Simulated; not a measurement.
# IBa2PO6, a composed functional: a self-consistent calculation at fixed positions

Program: an electronic-structure code (development build), plane waves with its own PAW datasets. The cell is a known structure type with other elements put in, then strained and with its atoms displaced. It was generated, and needn't be a real material.

## Input

Lengths are in Å, energies in eV and positions fractional. Keys for the starting density, mixing and convergence are left out.

```yaml
crystal:
  lattice:
    - [-0.007373, 4.775488, 4.520777]
    - [4.353115, 0.099674, 4.413731]
    - [4.329429, 4.644757, 0.123359]
  atoms:
    - { symbol: I, position: [0.491424, 0.496093, 0.49837] }
    - { symbol: Ba, position: [0.252026, 0.239828, 0.26267] }
    - { symbol: Ba, position: [0.782583, 0.691268, 0.754322] }
    - { symbol: P, position: [0.97772, 0.011783, 0.006315] }
    - { symbol: O, position: [0.757813, 0.22889, 0.221266] }
    - { symbol: O, position: [0.246939, 0.801227, 0.193928] }
    - { symbol: O, position: [0.254017, 0.754168, 0.77762] }
    - { symbol: O, position: [0.769016, 0.236378, 0.772504] }
    - { symbol: O, position: [0.233211, 0.202381, 0.773862] }
    - { symbol: O, position: [0.752767, 0.813228, 0.271685] }
kpoints:
  mp_grid: { grid: [4, 4, 4], shift: [0.0, 0.5, 0.5] }
magnetization:
  spin_polarized: false
scf:
  occupations: { method: fermi_dirac }
  lower_state_search: "off"
hamiltonian:
  pseudopotentials: { kind: paw }
  xc:
    exchange: { pbe: { weight: 1.0, kappa: 0.791, mu: 0.1794 } }
    correlation: pbesol
basis:
  ecutwfc: 420
```

## Result

- Free energy: -23468.4425 eV per cell, -2346.8442 eV per atom (its zero depends on the PAW datasets)
- Energy extrapolated to zero smearing: -23468.4082 eV per cell
- Valence electrons: 78
- k-points at the start of the run: 32
- Spin: not polarised

Electrons near each atom are the smooth valence density's integral over a sphere (radii in Å: I 1.40, Ba 1.40, P 1.39, O 0.95). The spheres may overlap, only waves up to 11 Å⁻¹ are summed, and the values aren't ionic charges.

| Atom | Electrons |
|---|---|
| I 1 | 14.74 |
| Ba 2 | 7.28 |
| Ba 3 | 7.30 |
| P 4 | 4.91 |
| O 5 | 5.56 |
| O 6 | 5.42 |
| O 7 | 5.45 |
| O 8 | 5.48 |
| O 9 | 5.48 |
| O 10 | 5.53 |

Long-wave Fourier components of the smooth valence density, as its integral over the cell times exp(-iG·r), in electrons:

| h k l | d, Å | Re | Im |
|---|---|---|---|
| 1 0 0 | 5.244 | -7.68 | -0.42 |
| 1 1 1 | 5.233 | -1.07 | -1.73 |
| 0 1 0 | 5.087 | -5.47 | -1.38 |
| 0 0 1 | 5.051 | -6.03 | 0.06 |
| 1 0 1 | 4.656 | 15.2 | 1.09 |
| 1 1 0 | 4.401 | 15.4 | -1.62 |
| 0 1 1 | 4.345 | 14.6 | -4.31 |
| 2 1 1 | 3.283 | 11.7 | 3.18 |
| 1 -1 0 | 3.188 | 9.71 | -0.62 |
| 1 1 2 | 3.165 | 10.5 | -1.97 |
| 0 1 -1 | 3.120 | 11.2 | 3.49 |
| 1 2 1 | 3.098 | 12.3 | 2.04 |
| 1 0 -1 | 3.086 | 9.78 | -2.39 |
| 2 0 1 | 2.819 | -12.6 | -0.49 |

This state isn't known to be the ground state.
